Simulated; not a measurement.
# Li2Ho2Se4, PBE +U: a self-consistent calculation at fixed positions

Program: an electronic-structure code (development build), plane waves with its own PAW datasets. The cell is a known structure type with other elements put in, at an estimated volume. It was generated, and needn't be a real material.

## Input

Lengths are in Å, energies in eV and positions fractional. Keys for the starting density, mixing and convergence are left out.

```yaml
crystal:
  lattice:
    - [3.9113398, 6.77463656, 0.0]
    - [-1.9556699, 3.38731828, 0.0]
    - [0.0, -2.25820882, 6.88900102]
  atoms:
    - { symbol: Li, position: [0.0, 0.0, 0.0] }
    - { symbol: Li, position: [0.5, 0.0, 0.0] }
    - { symbol: Ho, position: [0.25, 0.5, 0.5], spin: 4.0 }
    - { symbol: Ho, position: [0.75, 0.5, 0.5], spin: -4.0 }
    - { symbol: Se, position: [0.11979, 0.23958, 0.71874] }
    - { symbol: Se, position: [0.61979, 0.23958, 0.71874] }
    - { symbol: Se, position: [0.38021, 0.76042, 0.28126] }
    - { symbol: Se, position: [0.88021, 0.76042, 0.28126] }
kpoints:
  mp_grid: { grid: [3, 5, 3], shift: [0.5, 0.5, 0.0] }
magnetization:
  spin_polarized: true
scf:
  occupations: { method: fermi_dirac }
hamiltonian:
  pseudopotentials: { kind: paw }
  xc: pbe
  hubbard:
    projectors: all-electron-ortho-atomic
    sites: [{ species: Ho, l: f, u_eff: 2.09 }]
basis:
  ecutwfc: 420
```

## Result

- Free energy: -44935.8719 eV per cell, -5616.9840 eV per atom (its zero depends on the PAW datasets)
- Energy extrapolated to zero smearing: -44935.8701 eV per cell
- Valence electrons: 112
- k-points at the start of the run: 23
- Spin: collinear
- Total spin moment of the cell: about 0.0 μB

Electrons near each atom are the smooth valence density's integral over a sphere (radii in Å: Li 1.40, Ho 1.40, Se 1.40). The spheres may overlap, only waves up to 11 Å⁻¹ are summed, and the values aren't ionic charges. The spin moments are the program's own, from other spheres that don't overlap.

| Atom | Electrons | Spin moment, μB |
|---|---|---|
| Li 1 | 2.31 | 0.00 |
| Li 2 | 2.31 | 0.00 |
| Ho 3 | 19.00 | 3.87 |
| Ho 4 | 19.00 | -3.87 |
| Se 5 | 15.22 | 0.01 |
| Se 6 | 15.22 | -0.01 |
| Se 7 | 15.22 | 0.01 |
| Se 8 | 15.22 | -0.01 |

Long-wave Fourier components of the smooth valence density, as its integral over the cell times exp(-iG·r), in electrons:

| h k l | d, Å | Re | Im |
|---|---|---|---|
| 0 0 1 | 6.889 | -44.1 | 0.00 |
| 0 0 2 | 3.445 | -10.8 | 0.00 |
| 2 0 0 | 3.343 | -21.9 | 0.00 |
| 0 1 0 | 3.343 | -21.9 | 0.00 |
| 2 1 -1 | 3.343 | -21.9 | 0.00 |
| 2 0 -1 | 3.219 | -13.6 | 0.00 |
| 0 1 -1 | 3.219 | -13.5 | 0.00 |
| 2 1 0 | 3.219 | -13.5 | 0.00 |
| 2 0 1 | 2.833 | 69.9 | 0.00 |
| 0 1 1 | 2.833 | 69.9 | 0.00 |
| 2 1 -2 | 2.833 | 69.9 | 0.00 |
| 0 1 -2 | 2.620 | -8.09 | 0.00 |
| 2 1 1 | 2.620 | -8.09 | 0.00 |
| 2 0 -2 | 2.620 | -8.08 | 0.00 |

This state isn't known to be the ground state. An open f shell has many self-consistent states, and a run often ends in a higher one.
